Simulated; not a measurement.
# F6KAgCs2, a composed functional: a self-consistent calculation at fixed positions

Program: an electronic-structure code (development build), plane waves with its own PAW datasets. The cell is strained, with displaced atoms. It was generated, and needn't be a real material.

## Input

Lengths are in Å, energies in eV and positions fractional. Keys for the starting density, mixing and convergence are left out.

```yaml
crystal:
  lattice:
    - [-0.001517, 4.589511, 4.77377]
    - [4.868099, -0.111461, 4.883715]
    - [4.686925, 4.518281, 0.069712]
  atoms:
    - { symbol: F, position: [0.776793, 0.22068, 0.233096] }
    - { symbol: F, position: [0.239583, 0.742041, 0.234847] }
    - { symbol: F, position: [0.232538, 0.77413, 0.771238] }
    - { symbol: F, position: [0.766504, 0.235049, 0.756864] }
    - { symbol: F, position: [0.223752, 0.219013, 0.780469] }
    - { symbol: F, position: [0.753484, 0.788778, 0.233179] }
    - { symbol: K, position: [0.492942, 0.502806, 0.507047] }
    - { symbol: Ag, position: [0.013665, 0.980024, 0.028627] }
    - { symbol: Cs, position: [0.249202, 0.265293, 0.239782] }
    - { symbol: Cs, position: [0.744017, 0.754971, 0.731011] }
kpoints:
  mp_grid: { grid: [4, 3, 4], shift: [0.5, 0.5, 0.0] }
magnetization:
  spin_polarized: false
scf:
  occupations: { method: fermi_dirac }
  lower_state_search: "off"
hamiltonian:
  pseudopotentials: { kind: paw }
  xc: { exchange: { rpbe: 0.43, rpw86: 0.57 }, correlation: lyp }
basis:
  ecutwfc: 420
```

## Result

- Free energy: -25461.8197 eV per cell, -2546.1820 eV per atom (its zero depends on the PAW datasets)
- Energy extrapolated to zero smearing: -25461.6884 eV per cell
- Valence electrons: 88
- k-points at the start of the run: 24
- Spin: not polarised

Electrons near each atom are the smooth valence density's integral over a sphere (radii in Å: F 0.96, K 1.40, Ag 1.40, Cs 1.40). The spheres may overlap, only waves up to 11 Å⁻¹ are summed, and the values aren't ionic charges.

| Atom | Electrons |
|---|---|
| F 1 | 6.62 |
| F 2 | 6.67 |
| F 3 | 6.62 |
| F 4 | 6.60 |
| F 5 | 6.62 |
| F 6 | 6.62 |
| K 7 | 7.90 |
| Ag 8 | 17.89 |
| Cs 9 | 6.66 |
| Cs 10 | 6.66 |

Long-wave Fourier components of the smooth valence density, as the integral over the cell of the density times exp(-iG·r), in electrons:

| h k l | d, Å | Re | Im |
|---|---|---|---|
| 0 1 0 | 5.610 | 14.0 | 2.14 |
| 1 0 0 | 5.444 | 13.0 | -1.65 |
| 1 1 1 | 5.433 | 15.7 | -1.93 |
| 0 0 1 | 5.332 | 12.9 | -2.61 |
| 1 1 0 | 4.791 | 24.9 | 1.21 |
| 0 1 1 | 4.773 | 24.6 | -1.21 |
| 1 0 1 | 4.607 | 23.8 | -5.52 |
| 1 2 1 | 3.446 | 16.2 | 1.59 |
| 1 -1 0 | 3.381 | 14.9 | 0.85 |
| 0 1 -1 | 3.333 | 14.5 | 2.63 |
| 1 0 -1 | 3.320 | 15.0 | -0.41 |
| 2 1 1 | 3.308 | 14.6 | -4.48 |
| 1 1 2 | 3.252 | 13.9 | -4.66 |
| 0 2 1 | 2.934 | 5.80 | 0.83 |

This state isn't known to be the ground state.
